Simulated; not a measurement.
# FeSnAg2Au4, a composed functional: a self-consistent calculation at fixed positions

Program: an electronic-structure code (development build), plane waves with its own PAW datasets. The cell is a known structure type with other elements put in, at an estimated volume. It was generated, and needn't be a real material.

## Input

Lengths are in Å, energies in eV and positions fractional. Keys for the starting density, mixing and convergence are left out.

```yaml
crystal:
  lattice:
    - [0.0, 5.532549, 0.0]
    - [5.532549, 0.0, 0.0]
    - [2.766274, 2.766274, -5.281946]
  atoms:
    - { symbol: Fe, position: [0.0, 0.0, 0.0] }
    - { symbol: Sn, position: [0.5, 0.5, 0.0] }
    - { symbol: Ag, position: [0.25, 0.75, 0.5] }
    - { symbol: Ag, position: [0.75, 0.25, 0.5] }
    - { symbol: Au, position: [0.377, 0.377, 0.736] }
    - { symbol: Au, position: [0.623, 0.113, 0.264] }
    - { symbol: Au, position: [0.887, 0.887, 0.736] }
    - { symbol: Au, position: [0.113, 0.623, 0.264] }
kpoints:
  mp_grid: { grid: [2, 2, 2], shift: [0, 0, 0] }
magnetization:
  spin_polarized: false
scf:
  occupations: { method: fermi_dirac }
hamiltonian:
  pseudopotentials: { kind: paw }
  xc:
    exchange: pbe
    correlation: pbe
    exx: [{ coeff: 0.279, omega: 0.835 }, { coeff: 0.124 }]
basis:
  ecutwfc: 420
```

## Result

The hybrid ran on the mesh above. Its free energy and density were then corrected to a 4×4×4 mesh, by adding the change that a PBE run showed between the two meshes.

- Free energy: -78284.8864 eV per cell, -9785.6108 eV per atom (its zero depends on the PAW datasets)
- Valence electrons: 144
- k-points at the start of the run: 4
- Spin: not polarised

Electrons near each atom are the smooth valence density's integral over a sphere (radii in Å: Fe 1.40, Sn 1.40, Ag 1.40, Au 1.40). The spheres may overlap, only waves up to 11 Å⁻¹ are summed, and the values aren't ionic charges.

| Atom | Electrons |
|---|---|
| Fe 1 | 15.89 |
| Sn 2 | 12.71 |
| Ag 3 | 18.92 |
| Ag 4 | 18.92 |
| Au 5 | 18.34 |
| Au 6 | 18.34 |
| Au 7 | 18.34 |
| Au 8 | 18.34 |

Long-wave Fourier components of the smooth valence density, as its integral over the cell times exp(-iG·r), in electrons:

| h k l | d, Å | Re | Im |
|---|---|---|---|
| 0 0 1 | 5.282 | -12.9 | 0.00 |
| 0 1 0 | 4.901 | 4.21 | 0.00 |
| 0 1 1 | 4.901 | 4.21 | 0.00 |
| 1 0 0 | 4.901 | 4.21 | 0.00 |
| 1 0 1 | 4.901 | 4.21 | 0.00 |
| 1 1 1 | 3.912 | -6.70 | 0.00 |
| 1 -1 0 | 3.912 | -6.70 | 0.00 |
| 1 -1 1 | 3.144 | 46.2 | 48.5 |
| 1 -1 -1 | 3.144 | 46.2 | -48.5 |
| 1 1 0 | 3.144 | 46.2 | 48.5 |
| 1 1 2 | 3.144 | 46.2 | -48.5 |
| 0 1 2 | 2.971 | 2.20 | 0.00 |
| 0 1 -1 | 2.971 | 2.20 | 0.00 |
| 1 0 2 | 2.971 | 2.20 | 0.00 |

This state isn't known to be the ground state.
